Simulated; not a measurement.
# Zn2Br4, PBE with spin-orbit coupling: a self-consistent calculation at fixed positions

Program: an electronic-structure code (development build), plane waves with its own PAW datasets. The cell is strained, with displaced atoms. It was generated, and needn't be a real material.

## Input

Lengths are in Å, energies in eV and positions fractional. Keys for the starting density, mixing and convergence are left out.

```yaml
crystal:
  lattice:
    - [6.039556, 3.446407, 0.038701]
    - [-2.020289, 3.458711, 0.006707]
    - [2.038664, 1.17585, 6.346216]
  atoms:
    - { symbol: Zn, position: [0.009793, 0.952591, 0.997274] }
    - { symbol: Zn, position: [0.530066, 0.583705, 0.988916] }
    - { symbol: Br, position: [0.283208, 0.512022, 0.734632] }
    - { symbol: Br, position: [0.827044, 0.012055, 0.724072] }
    - { symbol: Br, position: [0.21137, 0.021162, 0.307942] }
    - { symbol: Br, position: [0.741318, 0.476577, 0.254401] }
kpoints:
  mp_grid: { grid: [3, 5, 3], shift: [0.5, 0.0, 0.5] }
magnetization:
  noncollinear: true
  spin_orbit: true
scf:
  occupations: { method: fermi_dirac }
hamiltonian:
  pseudopotentials: { kind: paw_fr }
  xc: pbe
basis:
  ecutwfc: 420
```

## Result

- Free energy: -17775.6889 eV per cell, -2962.6148 eV per atom (its zero depends on the PAW datasets)
- Energy extrapolated to zero smearing: -17775.6888 eV per cell
- Valence electrons: 52
- k-points at the start of the run: 23
- Spin: spinor wavefunctions, with every site's spin moment under 0.01 μB

Electrons near each atom are the smooth valence density's integral over a sphere (radii in Å: Zn 1.40, Br 1.40). The spheres may overlap, only waves up to 11 Å⁻¹ are summed, and the values aren't ionic charges.

| Atom | Electrons |
|---|---|
| Zn 1 | 10.75 |
| Zn 2 | 10.65 |
| Br 3 | 5.96 |
| Br 4 | 6.00 |
| Br 5 | 5.94 |
| Br 6 | 5.96 |

Long-wave Fourier components of the smooth valence density, as its integral over the cell times exp(-iG·r), in electrons:

| h k l | d, Å | Re | Im |
|---|---|---|---|
| 1 0 0 | 6.506 | 2.76 | 0.92 |
| 0 0 1 | 6.333 | 17.8 | 1.14 |
| 1 0 1 | 5.641 | 0.33 | 2.71 |
| 0 1 0 | 4.005 | 0.88 | 6.41 |
| 1 0 -1 | 3.902 | -0.96 | 2.47 |
| 1 -1 0 | 3.427 | 19.5 | -0.27 |
| 2 0 1 | 3.426 | 12.8 | -2.38 |
| 1 1 0 | 3.395 | 19.1 | -4.29 |
| 0 1 1 | 3.390 | -1.83 | 6.96 |
| 0 1 -1 | 3.380 | 0.79 | 7.37 |
| 1 0 2 | 3.350 | 1.15 | -0.07 |
| 1 -1 1 | 3.275 | 3.16 | 1.81 |
| 1 1 1 | 3.256 | 2.78 | -0.91 |
| 2 0 0 | 3.253 | 5.63 | -2.13 |

This state isn't known to be the ground state.
